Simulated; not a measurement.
# C3N3H3, r2SCAN: a self-consistent calculation at fixed positions

Program: an electronic-structure code (development build), plane waves with its own PAW datasets. The system is an isolated atom, molecule or cluster in a periodic box.

## Input

Lengths are in Å, energies in eV and positions fractional. Keys for the starting density, mixing and convergence are left out.

```yaml
crystal:
  lattice:
    - [12.902619, 0.0, 0.0]
    - [0.0, 14.5781, 0.0]
    - [0.0, 0.0, 13.348731]
  atoms:
    - { symbol: C, position: [0.459599617, 0.587556776, 0.523136477] }
    - { symbol: C, position: [0.553803948, 0.531123264, 0.551345574] }
    - { symbol: "N", position: [0.56945689, 0.449213179, 0.500577808] }
    - { symbol: C, position: [0.511214205, 0.420149028, 0.43111465] }
    - { symbol: "N", position: [0.427996056, 0.471164737, 0.401666035] }
    - { symbol: "N", position: [0.400680105, 0.550246662, 0.450931614] }
    - { symbol: H, position: [0.434218036, 0.645370593, 0.558778728] }
    - { symbol: H, position: [0.599319895, 0.553762629, 0.612710532] }
    - { symbol: H, position: [0.525853716, 0.354629407, 0.387289468] }
kpoints:
  mp_grid: { grid: [1, 1, 1], shift: [0.0, 0.0, 0.0] }
magnetization:
  spin_polarized: false
scf:
  occupations: { method: fixed }
  lower_state_search: "off"
hamiltonian:
  pseudopotentials: { kind: paw }
  xc: r2scan
basis:
  ecutwfc: 500
```

## Result

- Free energy: -1953.8233 eV per cell, -217.0915 eV per atom (its zero depends on the PAW datasets)
- Valence electrons: 30
- k-points at the start of the run: 1
- Spin: not polarised

Electrons near each atom are the smooth valence density's integral over a sphere (radii in Å: C 1.06, N 1.02, H 0.66). The spheres may overlap, only waves up to 11 Å⁻¹ are summed, and the values aren't ionic charges.

| Atom | Electrons |
|---|---|
| C 1 | 4.70 |
| C 2 | 4.51 |
| N 3 | 5.53 |
| C 4 | 5.07 |
| N 5 | 5.37 |
| N 6 | 5.38 |
| H 7 | 0.96 |
| H 8 | 0.91 |
| H 9 | 0.82 |

Long-wave Fourier components of the smooth valence density, as its integral over the cell times exp(-iG·r), in electrons:

| h k l | d, Å | Re | Im |
|---|---|---|---|
| 0 1 0 | 14.578 | -26.9 | 0.27 |
| 0 0 1 | 13.349 | -27.0 | -3.95 |
| 1 0 0 | 12.903 | -26.6 | -2.14 |
| 0 1 1 | 9.845 | 22.0 | 3.08 |
| 0 1 -1 | 9.845 | 26.3 | -4.11 |
| 1 1 0 | 9.662 | 25.5 | 1.88 |
| 1 -1 0 | 9.662 | 22.0 | 1.91 |
| 1 0 1 | 9.277 | 21.4 | 5.17 |
| 1 0 -1 | 9.277 | 26.3 | -1.72 |
| 1 1 1 | 7.827 | -18.7 | -4.50 |
| 1 1 -1 | 7.827 | -27.6 | 2.06 |
| 1 -1 1 | 7.827 | -19.2 | -4.71 |
| 1 -1 -1 | 7.827 | -20.0 | 1.18 |
| 0 2 0 | 7.289 | 19.1 | -0.33 |

This state isn't known to be the ground state.
